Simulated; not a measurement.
# Co2N4C2, PBE with spin-orbit coupling: a self-consistent calculation at fixed positions

Program: an electronic-structure code (development build), plane waves with its own PAW datasets. The cell is a known structure type with other elements put in, at an estimated volume. It was generated, and needn't be a real material.

## Input

Lengths are in Å, energies in eV and positions fractional. Keys for the starting density, mixing and convergence are left out.

```yaml
crystal:
  lattice:
    - [3.210379, 0.0, 0.0]
    - [-1.60519, 2.780272, 0.0]
    - [0.0, 0.0, 9.439837]
  atoms:
    - { symbol: Co, position: [0.0, 0.0, 0.5], spin: 3, spin_axis: [0.0, 0.0, 1.0] }
    - { symbol: Co, position: [0.0, 0.0, 0.0], spin: -3, spin_axis: [0.0, 0.0, 1.0] }
    - { symbol: "N", position: [0.6667, 0.3333, 0.383] }
    - { symbol: "N", position: [0.3334, 0.6667, 0.883] }
    - { symbol: "N", position: [0.6667, 0.3333, 0.117] }
    - { symbol: "N", position: [0.3333, 0.6666, 0.617] }
    - { symbol: C, position: [0.6667, 0.3333, 0.25] }
    - { symbol: C, position: [0.3334, 0.6667, 0.75] }
kpoints:
  mp_grid: { grid: [6, 6, 2], shift: [0.0, 0.0, 0.0] }
magnetization:
  noncollinear: true
  spin_orbit: true
scf:
  occupations: { method: fermi_dirac, width: 0.1 }
hamiltonian:
  pseudopotentials: { kind: paw_fr }
  xc: pbe
basis:
  ecutwfc: 420
```

## Result

- Free energy: -12288.0389 eV per cell, -1536.0049 eV per atom (its zero depends on the PAW datasets)
- Energy extrapolated to zero smearing: -12287.9096 eV per cell
- Valence electrons: 62
- k-points at the start of the run: 72
- Spin: spinor wavefunctions
- Total spin moment of the cell: about (0.0, 0.0, 0.0) μB

Electrons near each atom are the smooth valence density's integral over a sphere (radii in Å: Co 1.39, N 1.02, C 1.06). The spheres may overlap, only waves up to 11 Å⁻¹ are summed, and the values aren't ionic charges. The spin moments are the program's own, under a smooth weight round each atom that overlaps its neighbours', so an atom can show some of a neighbour's spin and they needn't add up to the total.

| Atom | Electrons | Spin moment (x, y, z), μB |
|---|---|---|
| Co 1 | 16.43 | -0.03, -0.02, 2.14 |
| Co 2 | 16.43 | 0.03, 0.02, -2.14 |
| N 3 | 5.29 | 0.00, 0.00, 0.15 |
| N 4 | 5.29 | 0.00, 0.00, -0.15 |
| N 5 | 5.29 | 0.00, 0.00, -0.15 |
| N 6 | 5.29 | 0.00, 0.00, 0.15 |
| C 7 | 5.04 | 0.00, 0.00, 0.00 |
| C 8 | 5.04 | 0.00, 0.00, 0.00 |

Long-wave Fourier components of the smooth valence density, as the integral over the cell of the density times exp(-iG·r), in electrons:

| h k l | d, Å | Re | Im |
|---|---|---|---|
| 0 0 2 | 4.720 | 25.1 | 0.00 |
| 0 1 0 | 2.780 | 15.7 | 0.00 |
| 1 -1 0 | 2.780 | 15.7 | 0.00 |
| 1 0 0 | 2.780 | 15.7 | 0.00 |
| 0 1 1 | 2.667 | -10.3 | 0.00 |
| 0 1 -1 | 2.667 | 10.3 | 0.00 |
| 1 -1 1 | 2.667 | -10.3 | 0.00 |
| 1 -1 -1 | 2.667 | 10.3 | 0.00 |
| 1 0 1 | 2.667 | 10.3 | 0.00 |
| 1 0 -1 | 2.667 | -10.3 | 0.00 |
| 0 1 2 | 2.396 | 23.0 | 0.00 |
| 0 1 -2 | 2.396 | 23.0 | 0.00 |
| 1 -1 2 | 2.396 | 23.0 | 0.00 |
| 1 -1 -2 | 2.396 | 23.0 | 0.00 |

This state isn't known to be the ground state.
